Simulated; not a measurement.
# Ni2Se2, PBE: a self-consistent calculation at fixed positions

Program: an electronic-structure code (development build), plane waves with its own PAW datasets. The cell is a known structure type with other elements put in, at an estimated volume. It was generated, and needn't be a real material.

## Input

Lengths are in Å, energies in eV and positions fractional. Keys for the starting density, mixing and convergence are left out.

```yaml
crystal:
  lattice:
    - [1.930523, 3.343761, 0.0]
    - [-1.930523, 3.343761, 0.0]
    - [0.0, 0.0, 6.295867]
  atoms:
    - { symbol: Ni, position: [0.33333, 0.33334, 0.0], spin: 1.68, spin_axis: [0.89104, -0.04584, 0.4516] }
    - { symbol: Ni, position: [0.66666, 0.66667, 0.5], spin: 1.68, spin_axis: [-0.06362, 0.30295, -0.95088] }
    - { symbol: Se, position: [0.33333, 0.33334, 0.37679] }
    - { symbol: Se, position: [0.66666, 0.66667, 0.87679] }
kpoints:
  mp_grid: { grid: [5, 5, 3], shift: [0.0, 0.0, 0.5] }
magnetization:
  noncollinear: true
  spin_orbit: false
scf:
  occupations: { method: fermi_dirac }
hamiltonian:
  pseudopotentials: { kind: paw }
  xc: pbe
basis:
  ecutwfc: 420
```

## Result

The moments were held by a constraint that the input above leaves out: spin_locking {"lock_directions": true}.

- Free energy: -22618.2878 eV per cell, -5654.5719 eV per atom (its zero depends on the PAW datasets)
- Energy extrapolated to zero smearing: -22618.1981 eV per cell
- Valence electrons: 68
- k-points at the start of the run: 10
- Spin: spinor wavefunctions, with every site's spin moment under 0.01 μB

Electrons near each atom are the smooth valence density's integral over a sphere (radii in Å: Ni 1.38, Se 1.40). The spheres may overlap, only waves up to 11 Å⁻¹ are summed, and the values aren't ionic charges.

| Atom | Electrons |
|---|---|
| Ni 1 | 17.63 |
| Ni 2 | 17.63 |
| Se 3 | 15.12 |
| Se 4 | 15.12 |

Long-wave Fourier components of the smooth valence density, as the integral over the cell of the density times exp(-iG·r), in electrons:

| h k l | d, Å | Re | Im |
|---|---|---|---|
| 1 1 0 | 3.344 | -25.8 | 0.00 |
| 0 1 0 | 3.344 | -25.8 | 0.00 |
| 1 0 0 | 3.344 | -25.8 | 0.00 |
| 0 0 2 | 3.148 | 28.2 | 22.3 |
| 1 1 1 | 2.953 | 13.0 | 10.0 |
| 1 1 -1 | 2.953 | -13.0 | 10.0 |
| 0 1 1 | 2.953 | -13.0 | -10.0 |
| 0 1 -1 | 2.953 | 13.0 | -10.0 |
| 1 0 1 | 2.953 | -13.0 | -10.0 |
| 1 0 -1 | 2.953 | 13.0 | -10.0 |
| 0 1 2 | 2.292 | -11.8 | -8.83 |
| 0 1 -2 | 2.292 | -11.8 | 8.83 |
| 1 0 2 | 2.292 | -11.8 | -8.83 |
| 1 0 -2 | 2.292 | -11.8 | 8.83 |
